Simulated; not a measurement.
# Pb2Cl2, revPBE: a self-consistent calculation at fixed positions

Program: an electronic-structure code (development build), plane waves with its own PAW datasets. The cell is a known structure type with other elements put in, at an estimated volume. It was generated, and needn't be a real material.

## Input

Lengths are in Å, energies in eV and positions fractional. Keys for the starting density, mixing and convergence are left out.

```yaml
crystal:
  lattice:
    - [0.0, 4.683786, 0.0]
    - [4.683786, 0.0, 0.0]
    - [2.341893, 2.341893, -5.705417]
  atoms:
    - { symbol: Pb, position: [0.11, 0.11, 0.78] }
    - { symbol: Pb, position: [0.89, 0.89, 0.22] }
    - { symbol: Cl, position: [0.36, 0.36, 0.28] }
    - { symbol: Cl, position: [0.64, 0.64, 0.72] }
kpoints:
  mp_grid: { grid: [4, 4, 3], shift: [0.0, 0.0, 0.0] }
magnetization:
  spin_polarized: false
scf:
  occupations: { method: gaussian, width: 0.0127 }
  lower_state_search: "off"
hamiltonian:
  pseudopotentials: { kind: paw }
  xc: revpbe
basis:
  ecutwfc: 420
```

## Result

- Free energy: -25999.0653 eV per cell, -6499.7663 eV per atom (its zero depends on the PAW datasets)
- Energy extrapolated to zero smearing: -25999.0653 eV per cell
- Valence electrons: 42
- k-points at the start of the run: 17
- Spin: not polarised

Electrons near each atom are the smooth valence density's integral over a sphere (radii in Å: Pb 1.40, Cl 1.28). The spheres may overlap, only waves up to 11 Å⁻¹ are summed, and the values aren't ionic charges.

| Atom | Electrons |
|---|---|
| Pb 1 | 11.99 |
| Pb 2 | 11.99 |
| Cl 3 | 6.13 |
| Cl 4 | 6.13 |

Long-wave Fourier components of the smooth valence density, as its integral over the cell times exp(-iG·r), in electrons:

| h k l | d, Å | Re | Im |
|---|---|---|---|
| 0 0 1 | 5.705 | 2.16 | 0.00 |
| 0 1 0 | 4.333 | 8.86 | 0.00 |
| 0 1 1 | 4.333 | 8.86 | 0.00 |
| 1 0 0 | 4.333 | 8.86 | 0.00 |
| 1 0 1 | 4.333 | 8.86 | 0.00 |
| 1 1 1 | 3.312 | 24.3 | 0.00 |
| 1 -1 0 | 3.312 | 24.3 | 0.00 |
| 0 1 2 | 2.953 | -0.92 | 0.00 |
| 0 1 -1 | 2.953 | -0.92 | 0.00 |
| 1 0 2 | 2.953 | -0.92 | 0.00 |
| 1 0 -1 | 2.953 | -0.92 | 0.00 |
| 1 1 0 | 2.864 | 1.44 | 0.00 |
| 1 1 2 | 2.864 | 1.44 | 0.00 |
| 1 -1 1 | 2.864 | 1.45 | 0.00 |

This state isn't known to be the ground state.
